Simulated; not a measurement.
# Zr6O24Ge6, r2SCAN: a self-consistent calculation at fixed positions

Program: an electronic-structure code (development build), plane waves with its own PAW datasets. The cell is a slab in vacuum. It was generated, and needn't be a real material.

## Input

Lengths are in Å, energies in eV and positions fractional. Keys for the starting density, mixing and convergence are left out.

```yaml
crystal:
  lattice:
    - [4.937348, 0.0, 0.0]
    - [-0.038637, -4.926124, 0.0]
    - [0.0, 0.0, 24.494651]
  atoms:
    - { symbol: Zr, position: [0.942714, 0.941296, 0.201487] }
    - { symbol: Zr, position: [0.429066, 0.464754, 0.42034] }
    - { symbol: Zr, position: [0.853864, 0.917952, 0.644978] }
    - { symbol: Zr, position: [0.938217, 0.432751, 0.105315] }
    - { symbol: Zr, position: [0.420163, 0.900868, 0.321672] }
    - { symbol: Zr, position: [0.90541, 0.46931, 0.541935] }
    - { symbol: O, position: [0.724775, 0.63291, 0.177679] }
    - { symbol: O, position: [0.2196, 0.129579, 0.392937] }
    - { symbol: O, position: [0.68542, 0.618719, 0.614256] }
    - { symbol: O, position: [0.272139, 0.241363, 0.065785] }
    - { symbol: O, position: [0.774365, 0.734035, 0.273708] }
    - { symbol: O, position: [0.213372, 0.254299, 0.503416] }
    - { symbol: O, position: [0.189665, 0.286185, 0.161251] }
    - { symbol: O, position: [0.642791, 0.73883, 0.38535] }
    - { symbol: O, position: [0.142071, 0.275676, 0.611556] }
    - { symbol: O, position: [0.576989, 0.712574, 0.067982] }
    - { symbol: O, position: [0.105692, 0.149556, 0.270777] }
    - { symbol: O, position: [0.584681, 0.688381, 0.493562] }
    - { symbol: O, position: [0.165764, 0.811025, 0.131649] }
    - { symbol: O, position: [0.657996, 0.279399, 0.353492] }
    - { symbol: O, position: [0.120459, 0.790729, 0.573669] }
    - { symbol: O, position: [0.154378, 0.701375, 0.028533] }
    - { symbol: O, position: [0.62399, 0.205501, 0.235845] }
    - { symbol: O, position: [0.075965, 0.737439, 0.464998] }
    - { symbol: O, position: [0.695761, 0.157013, 0.126543] }
    - { symbol: O, position: [0.182475, 0.56525, 0.350359] }
    - { symbol: O, position: [0.647931, 0.128903, 0.584879] }
    - { symbol: O, position: [0.779636, 0.229415, 0.022301] }
    - { symbol: O, position: [0.273359, 0.697963, 0.233918] }
    - { symbol: O, position: [0.737368, 0.200724, 0.461473] }
    - { symbol: Ge, position: [0.459088, 0.442892, 0.198134] }
    - { symbol: Ge, position: [0.898658, 0.921272, 0.426642] }
    - { symbol: Ge, position: [0.370406, 0.428855, 0.647198] }
    - { symbol: Ge, position: [0.453018, 0.944386, 0.092594] }
    - { symbol: Ge, position: [0.882957, 0.480948, 0.314949] }
    - { symbol: Ge, position: [0.356604, 0.972686, 0.543094] }
kpoints:
  mp_grid: { grid: [4, 4, 1], shift: [0.0, 0.5, 0.0] }
magnetization:
  spin_polarized: false
scf:
  occupations: { method: fermi_dirac }
  lower_state_search: "off"
hamiltonian:
  pseudopotentials: { kind: paw }
  xc: r2scan
basis:
  ecutwfc: 500
```

## Result

- Free energy: -64638.8537 eV per cell, -1795.5237 eV per atom (its zero depends on the PAW datasets)
- Energy extrapolated to zero smearing: -64638.6409 eV per cell
- Valence electrons: 300
- k-points at the start of the run: 8
- Spin: not polarised

Electrons near each atom are the smooth valence density's integral over a sphere (radii in Å: Zr 1.40, O 0.95, Ge 1.40). The spheres may overlap, only waves up to 11 Å⁻¹ are summed, and the values aren't ionic charges.

| Atom | Electrons |
|---|---|
| Zr 1 | 10.27 |
| Zr 2 | 10.33 |
| Zr 3 | 10.25 |
| Zr 4 | 10.38 |
| Zr 5 | 9.87 |
| Zr 6 | 10.00 |
| O 7 | 5.99 |
| O 8 | 5.74 |
| O 9 | 5.88 |
| O 10 | 5.58 |
| O 11 | 5.85 |
| O 12 | 5.75 |
| O 13 | 5.88 |
| O 14 | 5.95 |
| O 15 | 5.95 |
| O 16 | 6.04 |
| O 17 | 5.64 |
| O 18 | 5.67 |
| O 19 | 5.82 |
| O 20 | 5.82 |
| O 21 | 5.96 |
| O 22 | 5.20 |
| O 23 | 5.83 |
| O 24 | 5.95 |
| O 25 | 5.92 |
| O 26 | 5.86 |
| O 27 | 5.76 |
| O 28 | 5.22 |
| O 29 | 5.78 |
| O 30 | 5.74 |
| Ge 31 | 15.21 |
| Ge 32 | 14.72 |
| Ge 33 | 13.91 |
| Ge 34 | 15.94 |
| Ge 35 | 14.46 |
| Ge 36 | 14.11 |

Long-wave Fourier components of the smooth valence density, as its integral over the cell times exp(-iG·r), in electrons:

| h k l | d, Å | Re | Im |
|---|---|---|---|
| 0 0 1 | 24.495 | -68.0 | -104 |
| 0 0 2 | 12.247 | 19.7 | -61.9 |
| 0 0 3 | 8.165 | -4.37 | -1.16 |
| 0 0 4 | 6.124 | -34.4 | -16.3 |
| 1 0 0 | 4.937 | -5.87 | 0.00 |
| 0 1 0 | 4.926 | -5.34 | 3.56 |
| 0 0 5 | 4.899 | 9.37 | -16.6 |
| 1 0 1 | 4.840 | 1.23 | 0.13 |
| 1 0 -1 | 4.840 | -12.0 | -3.42 |
| 0 1 1 | 4.829 | 5.31 | -0.56 |
| 0 1 -1 | 4.829 | -4.01 | -8.75 |
| 1 0 2 | 4.579 | -8.99 | 2.34 |
| 1 0 -2 | 4.579 | 12.8 | -15.5 |
| 0 1 2 | 4.570 | 8.30 | 0.36 |

This state isn't known to be the ground state.
